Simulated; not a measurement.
# C2Ti2O6, r2SCAN: a self-consistent calculation at fixed positions

Program: an electronic-structure code (development build), plane waves with its own PAW datasets. The cell is a known structure type with other elements put in, at an estimated volume. It was generated, and needn't be a real material.

## Input

Lengths are in Å, energies in eV and positions fractional. Keys for the starting density, mixing and convergence are left out.

```yaml
crystal:
  lattice:
    - [2.23517378, -4.32594727, 0.0]
    - [2.23517378, -1.58552641, -4.02491486]
    - [5.30378863, 0.0, 0.0]
  atoms:
    - { symbol: C, position: [0.642, 0.642, 0.074] }
    - { symbol: C, position: [0.358, 0.358, 0.926] }
    - { symbol: Ti, position: [0.858, 0.858, 0.426] }
    - { symbol: Ti, position: [0.142, 0.142, 0.574] }
    - { symbol: O, position: [0.055, 0.75, 0.75] }
    - { symbol: O, position: [0.445, 0.055, 0.75] }
    - { symbol: O, position: [0.75, 0.445, 0.75] }
    - { symbol: O, position: [0.945, 0.25, 0.25] }
    - { symbol: O, position: [0.555, 0.945, 0.25] }
    - { symbol: O, position: [0.25, 0.555, 0.25] }
kpoints:
  mp_grid: { grid: [5, 5, 4], shift: [0.0, 0.0, 0.0] }
magnetization:
  spin_polarized: false
scf:
  occupations: { method: fermi_dirac, width: 0.0789 }
  lower_state_search: "off"
hamiltonian:
  pseudopotentials: { kind: paw }
  xc: r2scan
total_charge: -2
basis:
  ecutwfc: 500
```

## Result

- Free energy: -8894.2847 eV per cell, -889.4285 eV per atom (its zero depends on the PAW datasets)
- Energy extrapolated to zero smearing: -8894.2302 eV per cell
- Valence electrons: 70
- k-points at the start of the run: 51
- Spin: not polarised

Electrons near each atom are the smooth valence density's integral over a sphere (radii in Å: C 1.06, Ti 1.40, O 0.95). The spheres may overlap, only waves up to 11 Å⁻¹ are summed, and the values aren't ionic charges.

| Atom | Electrons |
|---|---|
| C 1 | 3.27 |
| C 2 | 3.27 |
| Ti 3 | 12.42 |
| Ti 4 | 12.42 |
| O 5 | 5.80 |
| O 6 | 5.79 |
| O 7 | 5.80 |
| O 8 | 5.80 |
| O 9 | 5.79 |
| O 10 | 5.80 |

Long-wave Fourier components of the smooth valence density, as its integral over the cell times exp(-iG·r), in electrons:

| h k l | d, Å | Re | Im |
|---|---|---|---|
| 0 0 1 | 4.497 | -11.3 | 0.00 |
| 0 1 0 | 4.025 | 7.58 | 0.00 |
| 1 0 0 | 4.025 | 7.58 | 0.00 |
| 1 1 1 | 4.025 | 7.58 | 0.00 |
| 1 1 0 | 3.576 | -7.78 | 0.00 |
| 0 1 1 | 3.576 | -7.78 | 0.00 |
| 1 0 1 | 3.576 | -7.78 | 0.00 |
| 0 1 -1 | 2.634 | -12.5 | 0.00 |
| 1 0 -1 | 2.634 | -12.5 | 0.00 |
| 1 1 2 | 2.634 | -12.5 | 0.00 |
| 1 2 1 | 2.435 | 4.24 | 0.00 |
| 1 -1 0 | 2.435 | 4.24 | 0.00 |
| 2 1 1 | 2.435 | 4.24 | 0.00 |
| 1 1 -1 | 2.273 | -2.34 | 0.00 |

This state isn't known to be the ground state.
